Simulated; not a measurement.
# Si2Ir2Ho, PBE: a self-consistent calculation at fixed positions

Program: an electronic-structure code (development build), plane waves with its own PAW datasets. The cell is a known structure type with other elements put in, then strained and with its atoms displaced. It was generated, and needn't be a real material.

## Input

Lengths are in Å, energies in eV and positions fractional. Keys for the starting density, mixing and convergence are left out.

```yaml
crystal:
  lattice:
    - [0.007268, 3.996796, 0.079288]
    - [3.918, 0.007268, -0.005932]
    - [1.969977, 1.903875, -4.922992]
  atoms:
    - { symbol: Si, position: [0.379027, 0.356702, 0.207009] }
    - { symbol: Si, position: [0.605585, 0.68151, 0.77015] }
    - { symbol: Ir, position: [0.797122, 0.298202, 0.458859] }
    - { symbol: Ir, position: [0.270171, 0.763228, 0.461028] }
    - { symbol: Ho, position: [0.006358, 0.980317, 0.011729] }
kpoints:
  mp_grid: { grid: [5, 5, 4], shift: [0.5, 0.0, 0.0] }
magnetization:
  spin_polarized: false
scf:
  occupations: { method: fermi_dirac }
  lower_state_search: "off"
hamiltonian:
  pseudopotentials: { kind: paw }
  xc: pbe
basis:
  ecutwfc: 420
```

## Result

- Free energy: -36462.8511 eV per cell, -7292.5702 eV per atom (its zero depends on the PAW datasets)
- Energy extrapolated to zero smearing: -36462.5209 eV per cell
- Valence electrons: 63
- k-points at the start of the run: 51
- Spin: not polarised

Electrons near each atom are the smooth valence density's integral over a sphere (radii in Å: Si 1.40, Ir 1.40, Ho 1.40). The spheres may overlap, only waves up to 11 Å⁻¹ are summed, and the values aren't ionic charges.

| Atom | Electrons |
|---|---|
| Si 1 | 4.56 |
| Si 2 | 3.94 |
| Ir 3 | 16.36 |
| Ir 4 | 16.37 |
| Ho 5 | 19.15 |

Long-wave Fourier components of the smooth valence density, as its integral over the cell times exp(-iG·r), in electrons:

| h k l | d, Å | Re | Im |
|---|---|---|---|
| 0 0 1 | 4.957 | -8.39 | -8.15 |
| 1 0 0 | 3.757 | 14.8 | -1.21 |
| 1 0 1 | 3.655 | 10.7 | -2.14 |
| 0 1 1 | 3.648 | 14.5 | 1.09 |
| 0 1 0 | 3.640 | 10.9 | 2.59 |
| 1 1 1 | 2.802 | -3.45 | 2.96 |
| 1 -1 0 | 2.792 | -4.13 | -1.46 |
| 1 0 -1 | 2.597 | 11.4 | 1.09 |
| 0 1 2 | 2.530 | 10.5 | -0.73 |
| 0 1 -1 | 2.522 | 14.1 | 1.37 |
| 1 0 2 | 2.498 | 13.1 | -1.75 |
| 0 0 2 | 2.478 | 24.4 | 5.86 |
| 1 1 0 | 2.467 | 25.7 | -5.16 |
| 1 -1 -1 | 2.464 | 27.3 | -5.21 |

This state isn't known to be the ground state.
